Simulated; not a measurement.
# K4Nd4S7, PBE: a self-consistent calculation at fixed positions

Program: an electronic-structure code (development build), plane waves with its own PAW datasets. The cell is a crystal's, with a point defect. It was generated, and needn't be a real material.

## Input

Lengths are in Å, energies in eV and positions fractional. Keys for the starting density, mixing and convergence are left out.

```yaml
crystal:
  lattice:
    - [8.296933, 0.108358, 0.082173]
    - [-4.054626, 6.82322, 0.163873]
    - [2.161926, 1.380841, 7.24277]
  atoms:
    - { symbol: K, position: [0.994677, 0.006938, 0.002295] }
    - { symbol: K, position: [0.001843, 0.505498, 0.984446] }
    - { symbol: K, position: [0.506985, 0.004561, 0.997176] }
    - { symbol: K, position: [0.493663, 0.504444, 0.009475] }
    - { symbol: Nd, position: [0.001985, 0.254646, 0.495804] }
    - { symbol: Nd, position: [0.001945, 0.757194, 0.495725] }
    - { symbol: Nd, position: [0.501623, 0.255183, 0.496537] }
    - { symbol: Nd, position: [0.498478, 0.744885, 0.502489] }
    - { symbol: S, position: [0.272738, 0.387057, 0.699085] }
    - { symbol: S, position: [0.271536, 0.888262, 0.705325] }
    - { symbol: S, position: [0.755798, 0.380581, 0.712465] }
    - { symbol: S, position: [0.775797, 0.888436, 0.702467] }
    - { symbol: S, position: [0.227898, 0.119081, 0.295043] }
    - { symbol: S, position: [0.235949, 0.636201, 0.294419] }
    - { symbol: S, position: [0.733256, 0.617533, 0.283245] }
kpoints:
  mp_grid: { grid: [3, 3, 3], shift: [0.0, 0.5, 0.5] }
magnetization:
  spin_polarized: false
scf:
  occupations: { method: fermi_dirac }
  lower_state_search: "off"
hamiltonian:
  pseudopotentials: { kind: paw }
  xc: pbe
basis:
  ecutwfc: 420
```

## Result

- Free energy: -41807.4160 eV per cell, -2787.1611 eV per atom (its zero depends on the PAW datasets)
- Energy extrapolated to zero smearing: -41806.1322 eV per cell
- Valence electrons: 134
- k-points at the start of the run: 14
- Spin: not polarised

Electrons near each atom are the smooth valence density's integral over a sphere (radii in Å: K 1.40, Nd 1.40, S 1.32). The spheres may overlap, only waves up to 11 Å⁻¹ are summed, and the values aren't ionic charges.

| Atom | Electrons |
|---|---|
| K 1 | 7.87 |
| K 2 | 7.87 |
| K 3 | 7.88 |
| K 4 | 7.88 |
| Nd 5 | 11.58 |
| Nd 6 | 11.61 |
| Nd 7 | 11.59 |
| Nd 8 | 11.58 |
| S 9 | 5.44 |
| S 10 | 5.41 |
| S 11 | 5.39 |
| S 12 | 5.43 |
| S 13 | 5.44 |
| S 14 | 5.42 |
| S 15 | 5.42 |

Long-wave Fourier components of the smooth valence density, as the integral over the cell of the density times exp(-iG·r), in electrons:

| h k l | d, Å | Re | Im |
|---|---|---|---|
| 0 0 1 | 7.178 | -26.4 | 4.63 |
| 1 -1 0 | 6.944 | 4.76 | -3.08 |
| 0 1 0 | 6.721 | -3.83 | 3.63 |
| 1 0 0 | 6.720 | 0.21 | -5.22 |
| 1 0 1 | 6.108 | -5.03 | 1.95 |
| 0 1 1 | 5.529 | 4.41 | 2.25 |
| 1 -1 1 | 5.405 | -5.05 | -3.11 |
| 1 -1 -1 | 4.659 | 1.34 | 5.57 |
| 0 1 -1 | 4.455 | -2.05 | -3.45 |
| 1 0 -1 | 4.214 | 3.86 | 2.47 |
| 2 -1 1 | 4.004 | 2.57 | -3.09 |
| 1 -2 0 | 3.965 | 3.71 | 0.45 |
| 2 -1 0 | 3.964 | 2.67 | 3.16 |
| 1 1 1 | 3.963 | -3.85 | 2.25 |

This state isn't known to be the ground state. Spin polarisation was switched off, and a magnetic state may lie much lower.
